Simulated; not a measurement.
# P2Ag2K4, r2SCAN: a self-consistent calculation at fixed positions

Program: an electronic-structure code (development build), plane waves with its own PAW datasets. The cell is strained, with displaced atoms. It was generated, and needn't be a real material.

## Input

Lengths are in Å, energies in eV and positions fractional. Keys for the starting density, mixing and convergence are left out.

```yaml
crystal:
  lattice:
    - [4.834959, 3.792428, -0.071356]
    - [4.864893, -3.830607, -0.035593]
    - [0.065, 0.027721, -5.82054]
  atoms:
    - { symbol: P, position: [0.257767, 0.737785, 0.814906] }
    - { symbol: P, position: [0.70826, 0.294432, 0.243181] }
    - { symbol: Ag, position: [0.494418, 0.510745, 0.978272] }
    - { symbol: Ag, position: [0.481136, 0.553008, 0.47395] }
    - { symbol: K, position: [0.688472, 0.971054, 0.785763] }
    - { symbol: K, position: [0.321497, 0.082768, 0.238844] }
    - { symbol: K, position: [0.971672, 0.708072, 0.312009] }
    - { symbol: K, position: [0.991963, 0.309766, 0.760106] }
kpoints:
  mp_grid: { grid: [3, 3, 3], shift: [0.5, 0.5, 0.5] }
magnetization:
  spin_polarized: false
scf:
  occupations: { method: fermi_dirac }
  lower_state_search: "off"
hamiltonian:
  pseudopotentials: { kind: paw }
  xc: r2scan
basis:
  ecutwfc: 500
```

## Result

- Free energy: -22897.8273 eV per cell, -2862.2284 eV per atom (its zero depends on the PAW datasets)
- Energy extrapolated to zero smearing: -22897.8272 eV per cell
- Valence electrons: 84
- k-points at the start of the run: 14
- Spin: not polarised

Electrons near each atom are the smooth valence density's integral over a sphere (radii in Å: P 1.39, Ag 1.40, K 1.40). The spheres may overlap, only waves up to 11 Å⁻¹ are summed, and the values aren't ionic charges.

| Atom | Electrons |
|---|---|
| P 1 | 5.05 |
| P 2 | 4.77 |
| Ag 3 | 18.66 |
| Ag 4 | 18.25 |
| K 5 | 7.86 |
| K 6 | 7.87 |
| K 7 | 7.85 |
| K 8 | 7.86 |

Long-wave Fourier components of the smooth valence density, as the integral over the cell of the density times exp(-iG·r), in electrons:

| h k l | d, Å | Re | Im |
|---|---|---|---|
| 0 1 0 | 6.016 | -25.3 | 4.75 |
| 1 0 0 | 5.970 | -26.4 | -0.86 |
| 0 0 1 | 5.819 | 1.69 | -0.44 |
| 1 1 0 | 4.849 | 24.6 | -2.33 |
| 1 0 1 | 4.212 | -7.86 | 2.66 |
| 0 1 1 | 4.196 | 3.31 | -4.77 |
| 0 1 -1 | 4.170 | -0.70 | -6.17 |
| 1 0 -1 | 4.123 | 2.10 | -1.38 |
| 1 -1 0 | 3.811 | 18.4 | 6.06 |
| 1 1 1 | 3.767 | 3.11 | 2.76 |
| 1 1 -1 | 3.685 | -0.50 | -0.60 |
| 1 -1 1 | 3.202 | -20.4 | -4.61 |
| 1 -1 -1 | 3.174 | 20.6 | 2.23 |
| 0 2 0 | 3.008 | 18.3 | -10.5 |

This state isn't known to be the ground state.
